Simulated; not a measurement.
# HfGeSe4Li2, r2SCAN: a self-consistent calculation at fixed positions

Program: an electronic-structure code (development build), plane waves with its own PAW datasets. The cell is a known structure type with other elements put in, at an estimated volume, with no exact symmetry. It was generated, and needn't be a real material.

## Input

Lengths are in Å, energies in eV and positions fractional. Keys for the starting density, mixing and convergence are left out.

```yaml
crystal:
  lattice:
    - [-3.35706436, 3.34587337, 3.95072783]
    - [3.3109841, -3.33184032, 3.89960699]
    - [3.37733344, 3.35210838, -3.93879359]
  atoms:
    - { symbol: Hf, position: [0.985523, 0.956491, 0.97873] }
    - { symbol: Ge, position: [0.495258, 0.431921, 0.989426] }
    - { symbol: Se, position: [0.413846, 0.487412, 0.610508] }
    - { symbol: Se, position: [0.506028, 0.087766, 0.026759] }
    - { symbol: Se, position: [0.886659, 0.899779, 0.406379] }
    - { symbol: Se, position: [0.150348, 0.560879, 0.007032] }
    - { symbol: Li, position: [0.735059, 0.24957, 0.500743] }
    - { symbol: Li, position: [0.27095, 0.739046, 0.476647] }
kpoints:
  mp_grid: { grid: [4, 4, 4], shift: [0.5, 0.5, 0.5] }
magnetization:
  spin_polarized: false
scf:
  occupations: { method: fermi_dirac, width: 0.0434 }
  lower_state_search: "off"
hamiltonian:
  pseudopotentials: { kind: paw }
  xc: r2scan
basis:
  ecutwfc: 500
```

## Result

- Free energy: -42362.2543 eV per cell, -5295.2818 eV per atom (its zero depends on the PAW datasets)
- Energy extrapolated to zero smearing: -42362.2388 eV per cell
- Valence electrons: 110
- k-points at the start of the run: 32
- Spin: not polarised

Electrons near each atom are the smooth valence density's integral over a sphere (radii in Å: Hf 1.40, Ge 1.40, Se 1.40, Li 1.40). The spheres may overlap, only waves up to 11 Å⁻¹ are summed, and the values aren't ionic charges.

| Atom | Electrons |
|---|---|
| Hf 1 | 23.52 |
| Ge 2 | 13.13 |
| Se 3 | 15.13 |
| Se 4 | 15.22 |
| Se 5 | 15.04 |
| Se 6 | 15.14 |
| Li 7 | 2.90 |
| Li 8 | 3.10 |

Long-wave Fourier components of the smooth valence density, as its integral over the cell times exp(-iG·r), in electrons:

| h k l | d, Å | Re | Im |
|---|---|---|---|
| 1 0 -1 | 5.121 | -3.42 | -1.90 |
| 1 0 0 | 5.104 | 2.35 | -7.16 |
| 0 1 -1 | 5.086 | 6.16 | 7.39 |
| 0 1 0 | 5.061 | 6.34 | 6.02 |
| 0 0 1 | 4.747 | 33.5 | 1.53 |
| 1 -1 0 | 4.718 | 29.6 | -0.48 |
| 1 1 -1 | 3.925 | -2.35 | 5.32 |
| 1 -1 1 | 3.349 | -9.24 | -6.08 |
| 1 -1 -1 | 3.344 | -3.71 | -17.4 |
| 2 0 -1 | 3.034 | 33.5 | -28.2 |
| 1 1 -2 | 3.034 | 22.0 | 29.3 |
| 1 1 0 | 3.016 | 28.2 | 44.3 |
| 0 2 -1 | 3.001 | 25.2 | -17.3 |
| 1 0 -2 | 2.810 | 16.1 | -27.2 |

This state isn't known to be the ground state.
